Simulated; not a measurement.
# CePd3Ga, PBE with spin-orbit coupling: a self-consistent calculation at fixed positions

Program: an electronic-structure code (development build), plane waves with its own PAW datasets. The cell is a known structure type with other elements put in, at an estimated volume. It was generated, and needn't be a real material.

## Input

Lengths are in Å, energies in eV and positions fractional. Keys for the starting density, mixing and convergence are left out.

```yaml
crystal:
  lattice:
    - [4.35577416, 0.0, 0.0]
    - [0.0, 4.35577416, 0.0]
    - [0.0, 0.0, 4.35577416]
  atoms:
    - { symbol: Ce, position: [0.0, 0.0, 0.0], spin: 1, spin_axis: [-0.26116, 0.49623, 0.82798] }
    - { symbol: Pd, position: [0.0, 0.5, 0.5], spin: 1, spin_axis: [-0.26116, 0.49623, 0.82798] }
    - { symbol: Pd, position: [0.5, 0.0, 0.5], spin: 1, spin_axis: [-0.26116, 0.49623, 0.82798] }
    - { symbol: Pd, position: [0.5, 0.5, 0.0], spin: 1, spin_axis: [-0.26116, 0.49623, 0.82798] }
    - { symbol: Ga, position: [0.5, 0.5, 0.5] }
kpoints:
  mp_grid: { grid: [4, 4, 4], shift: [0.5, 0.5, 0.5] }
magnetization:
  noncollinear: true
  spin_orbit: true
scf:
  occupations: { method: cold, width: 0.0569 }
hamiltonian:
  pseudopotentials: { kind: paw_fr }
  xc: pbe
basis:
  ecutwfc: 420
```

## Result

- Free energy: -31288.9359 eV per cell, -6257.7872 eV per atom (its zero depends on the PAW datasets)
- Energy extrapolated to zero smearing: -31288.9357 eV per cell
- Valence electrons: 79
- k-points at the start of the run: 32
- Spin: spinor wavefunctions
- Total spin moment of the cell: about (0.3, -0.4, 0.0) μB

Electrons near each atom are the smooth valence density's integral over a sphere (radii in Å: Ce 1.40, Pd 1.40, Ga 1.40). The spheres may overlap, only waves up to 11 Å⁻¹ are summed, and the values aren't ionic charges. The spin moments are the program's own, under a smooth weight round each atom that overlaps its neighbours', so an atom can show some of a neighbour's spin and they needn't add up to the total.

| Atom | Electrons | Spin moment (x, y, z), μB |
|---|---|---|
| Ce 1 | 9.40 | 0.31, -0.32, 0.00 |
| Pd 2 | 17.79 | 0.00, 0.00, 0.00 |
| Pd 3 | 17.79 | 0.00, 0.00, 0.00 |
| Pd 4 | 17.79 | 0.00, 0.00, 0.00 |
| Ga 5 | 14.11 | 0.00, 0.00, 0.00 |

Long-wave Fourier components of the smooth valence density, as its integral over the cell times exp(-iG·r), in electrons:

| h k l | d, Å | Re | Im |
|---|---|---|---|
| 0 0 1 | 4.356 | -17.9 | 0.00 |
| 0 1 0 | 4.356 | -17.9 | 0.00 |
| 1 0 0 | 4.356 | -17.9 | 0.00 |
| 0 1 1 | 3.080 | 2.07 | 0.00 |
| 0 1 -1 | 3.080 | 2.07 | 0.00 |
| 1 0 1 | 3.080 | 2.07 | 0.00 |
| 1 0 -1 | 3.080 | 2.07 | 0.00 |
| 1 1 0 | 3.080 | 2.05 | 0.00 |
| 1 -1 0 | 3.080 | 2.06 | 0.00 |
| 1 1 1 | 2.515 | 24.7 | 0.00 |
| 1 1 -1 | 2.515 | 24.7 | 0.00 |
| 1 -1 1 | 2.515 | 24.7 | 0.00 |
| 1 -1 -1 | 2.515 | 24.7 | 0.00 |
| 0 0 2 | 2.178 | 34.5 | 0.00 |

This state isn't known to be the ground state. An open f shell has many self-consistent states, and a run often ends in a higher one.
